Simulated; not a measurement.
# TiTl2Cl6, PBE: a self-consistent calculation at fixed positions

Program: an electronic-structure code (development build), plane waves with its own PAW datasets. The cell is a known structure type with other elements put in, then strained and with its atoms displaced. It was generated, and needn't be a real material.

## Input

Lengths are in Å, energies in eV and positions fractional. Keys for the starting density, mixing and convergence are left out.

```yaml
crystal:
  lattice:
    - [0.152394, 4.786661, 4.782559]
    - [5.027453, -0.005838, 4.940791]
    - [5.031768, 4.949207, -0.010153]
  atoms:
    - { symbol: Ti, position: [0.000329, 0.026522, 0.991109] }
    - { symbol: Tl, position: [0.252973, 0.242619, 0.234514] }
    - { symbol: Tl, position: [0.738515, 0.761376, 0.742022] }
    - { symbol: Cl, position: [0.730116, 0.227392, 0.250602] }
    - { symbol: Cl, position: [0.228114, 0.761842, 0.234389] }
    - { symbol: Cl, position: [0.244291, 0.772908, 0.75678] }
    - { symbol: Cl, position: [0.746293, 0.231954, 0.79246] }
    - { symbol: Cl, position: [0.230911, 0.223947, 0.775378] }
    - { symbol: Cl, position: [0.745083, 0.76249, 0.242206] }
kpoints:
  mp_grid: { grid: [4, 3, 3], shift: [0.5, 0.5, 0.0] }
magnetization:
  spin_polarized: false
scf:
  occupations: { method: fermi_dirac }
  lower_state_search: "off"
hamiltonian:
  pseudopotentials: { kind: paw }
  xc: pbe
basis:
  ecutwfc: 420
```

## Result

- Free energy: -31876.6171 eV per cell, -3541.8463 eV per atom (its zero depends on the PAW datasets)
- Energy extrapolated to zero smearing: -31876.6171 eV per cell
- Valence electrons: 80
- k-points at the start of the run: 18
- Spin: not polarised

Electrons near each atom are the smooth valence density's integral over a sphere (radii in Å: Ti 1.40, Tl 1.40, Cl 1.28). The spheres may overlap, only waves up to 11 Å⁻¹ are summed, and the values aren't ionic charges.

| Atom | Electrons |
|---|---|
| Ti 1 | 11.45 |
| Tl 2 | 11.09 |
| Tl 3 | 11.09 |
| Cl 4 | 6.24 |
| Cl 5 | 6.24 |
| Cl 6 | 6.21 |
| Cl 7 | 6.27 |
| Cl 8 | 6.33 |
| Cl 9 | 6.20 |

Long-wave Fourier components of the smooth valence density, as its integral over the cell times exp(-iG·r), in electrons:

| h k l | d, Å | Re | Im |
|---|---|---|---|
| 0 0 1 | 5.721 | 14.0 | 0.20 |
| 0 1 0 | 5.715 | 15.3 | -1.38 |
| 1 1 1 | 5.702 | 14.0 | -0.82 |
| 1 0 0 | 5.472 | 9.60 | 0.09 |
| 0 1 1 | 4.950 | 0.76 | -2.84 |
| 1 0 1 | 4.867 | 1.03 | -0.57 |
| 1 1 0 | 4.863 | 0.48 | -1.25 |
| 1 1 2 | 3.528 | 15.9 | 2.47 |
| 1 2 1 | 3.524 | 15.8 | -2.08 |
| 0 1 -1 | 3.502 | 15.7 | -4.63 |
| 1 0 -1 | 3.416 | 15.1 | -1.79 |
| 1 -1 0 | 3.415 | 15.1 | 1.02 |
| 2 1 1 | 3.381 | 14.9 | 0.03 |
| 1 2 2 | 3.019 | 8.28 | -1.53 |

This state isn't known to be the ground state.
